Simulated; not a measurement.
# Br6Nb2, PBEsol: a self-consistent calculation at fixed positions

Program: an electronic-structure code (development build), plane waves with its own PAW datasets. The cell is a known structure type with other elements put in, at an estimated volume. It was generated, and needn't be a real material.

## Input

Lengths are in Å, energies in eV and positions fractional. Keys for the starting density, mixing and convergence are left out.

```yaml
crystal:
  lattice:
    - [6.6288613, 0.0, 0.0]
    - [-3.31443115, 5.74076424, 0.0]
    - [0.0, 0.0, 7.10279501]
  atoms:
    - { symbol: Br, position: [0.3333, 0.0, 0.25] }
    - { symbol: Br, position: [0.3333, 0.3333, 0.75] }
    - { symbol: Br, position: [0.0, 0.3333, 0.25] }
    - { symbol: Br, position: [0.6667, 0.0, 0.75] }
    - { symbol: Br, position: [0.6667, 0.6667, 0.25] }
    - { symbol: Br, position: [0.0, 0.6667, 0.75] }
    - { symbol: Nb, position: [0.3333, 0.6667, 0.25], spin: 1, spin_axis: [0.0, 0.0, 1.0] }
    - { symbol: Nb, position: [0.6666, 0.3333, 0.75], spin: -1, spin_axis: [0.0, 0.0, 1.0] }
kpoints:
  mp_grid: { grid: [3, 3, 3], shift: [0.0, 0.0, 0.5] }
magnetization:
  noncollinear: true
  spin_orbit: false
scf:
  occupations: { method: gaussian, width: 0.0543 }
hamiltonian:
  pseudopotentials: { kind: paw }
  xc: pbesol
basis:
  ecutwfc: 420
```

## Result

- Free energy: -25409.5972 eV per cell, -3176.1997 eV per atom (its zero depends on the PAW datasets)
- Energy extrapolated to zero smearing: -25409.5925 eV per cell
- Valence electrons: 68
- k-points at the start of the run: 10
- Spin: spinor wavefunctions
- Total spin moment of the cell: about (0.0, 0.0, 4.0) μB

Electrons near each atom are the smooth valence density's integral over a sphere (radii in Å: Br 1.40, Nb 1.40). The spheres may overlap, only waves up to 11 Å⁻¹ are summed, and the values aren't ionic charges. The spin moments are the program's own, under a smooth weight round each atom that overlaps its neighbours', so an atom can show some of a neighbour's spin and they needn't add up to the total.

| Atom | Electrons | Spin moment (x, y, z), μB |
|---|---|---|
| Br 1 | 6.29 | 0.00, 0.00, 0.04 |
| Br 2 | 6.29 | 0.00, 0.00, 0.04 |
| Br 3 | 6.29 | 0.00, 0.00, 0.04 |
| Br 4 | 6.29 | 0.00, 0.00, 0.04 |
| Br 5 | 6.29 | 0.00, 0.00, 0.04 |
| Br 6 | 6.29 | 0.00, 0.00, 0.04 |
| Nb 7 | 11.93 | 0.00, 0.00, 1.04 |
| Nb 8 | 11.93 | 0.00, 0.00, 1.04 |

Long-wave Fourier components of the smooth valence density, as the integral over the cell of the density times exp(-iG·r), in electrons:

| h k l | d, Å | Re | Im |
|---|---|---|---|
| 0 1 0 | 5.741 | -10.5 | 0.00 |
| 1 -1 0 | 5.741 | -10.5 | 0.00 |
| 1 0 0 | 5.741 | -10.5 | 0.00 |
| 0 1 1 | 4.465 | 16.2 | 0.00 |
| 0 1 -1 | 4.465 | -16.2 | 0.00 |
| 1 -1 1 | 4.465 | 16.2 | 0.00 |
| 1 -1 -1 | 4.465 | -16.2 | 0.00 |
| 1 0 1 | 4.465 | -16.2 | 0.00 |
| 1 0 -1 | 4.465 | 16.2 | 0.00 |
| 0 0 2 | 3.551 | -37.9 | 0.00 |
| 1 -2 0 | 3.314 | 4.92 | 0.00 |
| 1 1 0 | 3.314 | 4.92 | 0.00 |
| 2 -1 0 | 3.314 | 4.92 | 0.01 |
| 0 1 2 | 3.020 | 6.94 | 0.00 |

This state isn't known to be the ground state.
